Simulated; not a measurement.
# Sc2Ru2, PBE: a self-consistent calculation at fixed positions

Program: an electronic-structure code (development build), plane waves with its own PAW datasets. The cell is strained, with displaced atoms. It was generated, and needn't be a real material.

## Input

Lengths are in Å, energies in eV and positions fractional. Keys for the starting density, mixing and convergence are left out.

```yaml
crystal:
  lattice:
    - [3.317549, 0.032649, -3.31954]
    - [0.019957, 3.280117, -0.012691]
    - [3.273803, 0.007266, 3.275794]
  atoms:
    - { symbol: Sc, position: [0.983021, 0.497926, 0.464907] }
    - { symbol: Sc, position: [0.459925, 0.440965, 0.00912] }
    - { symbol: Ru, position: [0.968406, 0.949151, 0.973148] }
    - { symbol: Ru, position: [0.474801, 0.986012, 0.409654] }
kpoints:
  mp_grid: { grid: [4, 6, 4], shift: [0.5, 0.5, 0.5] }
magnetization:
  spin_polarized: false
scf:
  occupations: { method: fermi_dirac }
  lower_state_search: "off"
hamiltonian:
  pseudopotentials: { kind: paw }
  xc: pbe
basis:
  ecutwfc: 420
```

## Result

- Free energy: -16030.3205 eV per cell, -4007.5801 eV per atom (its zero depends on the PAW datasets)
- Energy extrapolated to zero smearing: -16030.2413 eV per cell
- Valence electrons: 54
- k-points at the start of the run: 48
- Spin: not polarised

Electrons near each atom are the smooth valence density's integral over a sphere (radii in Å: Sc 1.40, Ru 1.40). The spheres may overlap, only waves up to 11 Å⁻¹ are summed, and the values aren't ionic charges.

| Atom | Electrons |
|---|---|
| Sc 1 | 9.71 |
| Sc 2 | 9.93 |
| Ru 3 | 15.06 |
| Ru 4 | 15.18 |

Long-wave Fourier components of the smooth valence density, as its integral over the cell times exp(-iG·r), in electrons:

| h k l | d, Å | Re | Im |
|---|---|---|---|
| 1 0 0 | 4.693 | 0.10 | -0.72 |
| 0 0 1 | 4.631 | 2.06 | -7.13 |
| 1 0 -1 | 3.297 | 6.79 | -5.22 |
| 1 0 1 | 3.295 | 4.41 | 7.26 |
| 0 1 0 | 3.280 | 7.19 | 1.65 |
| 1 1 0 | 2.706 | -1.93 | 4.88 |
| 0 1 1 | 2.681 | 0.87 | -1.68 |
| 0 1 -1 | 2.673 | 1.27 | 1.74 |
| 1 -1 0 | 2.671 | -0.06 | -2.88 |
| 2 0 0 | 2.346 | 23.0 | 8.58 |
| 1 1 1 | 2.339 | 19.5 | 14.3 |
| 1 1 -1 | 2.334 | 22.5 | 2.78 |
| 1 -1 -1 | 2.317 | 23.0 | -6.43 |
| 0 0 2 | 2.316 | 19.0 | 10.4 |

This state isn't known to be the ground state.
